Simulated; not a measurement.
# NbO3Ca, PBE: a self-consistent calculation at fixed positions

Program: an electronic-structure code (development build), plane waves with its own PAW datasets. The cell is a known structure type with other elements put in, at an estimated volume. It was generated, and needn't be a real material.

## Input

Lengths are in Å, energies in eV and positions fractional. Keys for the starting density, mixing and convergence are left out.

```yaml
crystal:
  lattice:
    - [4.20795192, 0.0, 0.0]
    - [0.0, 4.20795192, 0.0]
    - [0.0, 0.0, 4.20795192]
  atoms:
    - { symbol: Nb, position: [0.0, 0.0, 0.0], spin: 1.0 }
    - { symbol: O, position: [0.5, 0.0, 0.0] }
    - { symbol: O, position: [0.0, 0.5, 0.0] }
    - { symbol: O, position: [0.0, 0.0, 0.5] }
    - { symbol: Ca, position: [0.5, 0.5, 0.5] }
kpoints:
  mp_grid: { grid: [4, 4, 4], shift: [0.0, 0.0, 0.0] }
magnetization:
  spin_polarized: true
scf:
  occupations: { method: gaussian, width: 0.022 }
hamiltonian:
  pseudopotentials: { kind: paw }
  xc: pbe
basis:
  ecutwfc: 420
```

## Result

- Free energy: -8076.9541 eV per cell, -1615.3908 eV per atom (its zero depends on the PAW datasets)
- Energy extrapolated to zero smearing: -8076.9531 eV per cell
- Valence electrons: 41
- k-points at the start of the run: 10
- Spin: collinear
- Total spin moment of the cell: about 0.6 μB

Electrons near each atom are the smooth valence density's integral over a sphere (radii in Å: Nb 1.40, O 0.95, Ca 1.40). The spheres may overlap, only waves up to 11 Å⁻¹ are summed, and the values aren't ionic charges. The spin moments are the program's own, from other spheres that don't overlap.

| Atom | Electrons | Spin moment, μB |
|---|---|---|
| Nb 1 | 11.49 | 0.31 |
| O 2 | 5.65 | 0.01 |
| O 3 | 5.65 | 0.01 |
| O 4 | 5.65 | 0.01 |
| Ca 5 | 8.20 | 0.01 |

Long-wave Fourier components of the smooth valence density, as the integral over the cell of the density times exp(-iG·r), in electrons:

| h k l | d, Å | Re | Im |
|---|---|---|---|
| 0 0 1 | 4.208 | 7.22 | 0.00 |
| 0 1 0 | 4.208 | 7.22 | 0.00 |
| 1 0 0 | 4.208 | 7.22 | 0.00 |
| 0 1 1 | 2.975 | 7.62 | 0.00 |
| 0 1 -1 | 2.975 | 7.62 | 0.00 |
| 1 0 1 | 2.975 | 7.62 | 0.00 |
| 1 0 -1 | 2.975 | 7.62 | 0.00 |
| 1 1 0 | 2.975 | 7.62 | 0.00 |
| 1 -1 0 | 2.975 | 7.62 | 0.00 |
| 1 1 1 | 2.429 | -10.8 | 0.00 |
| 1 1 -1 | 2.429 | -10.8 | 0.00 |
| 1 -1 1 | 2.429 | -10.8 | 0.00 |
| 1 -1 -1 | 2.429 | -10.8 | 0.00 |
| 0 0 2 | 2.104 | 17.6 | 0.00 |

This state isn't known to be the ground state.
